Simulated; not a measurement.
# Al2Ti2, PBE: a self-consistent calculation at fixed positions

Program: an electronic-structure code (development build), plane waves with its own PAW datasets. The cell is strained, with displaced atoms. It was generated, and needn't be a real material.

## Input

Lengths are in Å, energies in eV and positions fractional. Keys for the starting density, mixing and convergence are left out.

```yaml
crystal:
  lattice:
    - [4.088364, 0.00161, 0.058985]
    - [0.00161, 4.063979, -0.086807]
    - [0.059672, -0.087817, 4.038467]
  atoms:
    - { symbol: Al, position: [0.974893, 0.414409, 0.467715] }
    - { symbol: Al, position: [0.530427, 0.016867, 0.444996] }
    - { symbol: Ti, position: [0.022174, 0.035886, 0.948538] }
    - { symbol: Ti, position: [0.512647, 0.544979, 0.970597] }
kpoints:
  mp_grid: { grid: [5, 5, 5], shift: [0.0, 0.0, 0.0] }
magnetization:
  spin_polarized: false
scf:
  occupations: { method: tetrahedron }
  lower_state_search: "off"
hamiltonian:
  pseudopotentials: { kind: paw }
  xc: pbe
basis:
  ecutwfc: 420
```

## Result

- Free energy: -6074.9638 eV per cell, -1518.7409 eV per atom (its zero depends on the PAW datasets)
- Valence electrons: 30
- k-points at the start of the run: 63
- Spin: not polarised

Electrons near each atom are the smooth valence density's integral over a sphere (radii in Å: Al 1.40, Ti 1.40). The spheres may overlap, only waves up to 11 Å⁻¹ are summed, and the values aren't ionic charges.

| Atom | Electrons |
|---|---|
| Al 1 | 2.38 |
| Al 2 | 2.33 |
| Ti 3 | 10.99 |
| Ti 4 | 10.90 |

Long-wave Fourier components of the smooth valence density, as its integral over the cell times exp(-iG·r), in electrons:

| h k l | d, Å | Re | Im |
|---|---|---|---|
| 1 0 0 | 4.087 | -0.03 | -0.05 |
| 0 1 0 | 4.061 | 0.31 | -0.37 |
| 0 0 1 | 4.034 | 14.8 | 3.79 |
| 0 1 -1 | 2.926 | -0.30 | -0.13 |
| 1 0 1 | 2.914 | -0.04 | 0.46 |
| 1 1 0 | 2.883 | 12.4 | -5.22 |
| 1 -1 0 | 2.878 | 13.0 | 2.29 |
| 1 0 -1 | 2.830 | -0.54 | -1.47 |
| 0 1 1 | 2.802 | -0.09 | 1.48 |
| 1 -1 1 | 2.402 | 11.1 | 4.60 |
| 1 1 -1 | 2.357 | 9.47 | -6.70 |
| 1 1 1 | 2.335 | 11.4 | -1.23 |
| 1 -1 -1 | 2.288 | 11.1 | -1.23 |
| 2 0 0 | 2.043 | 9.34 | -2.11 |

This state isn't known to be the ground state.
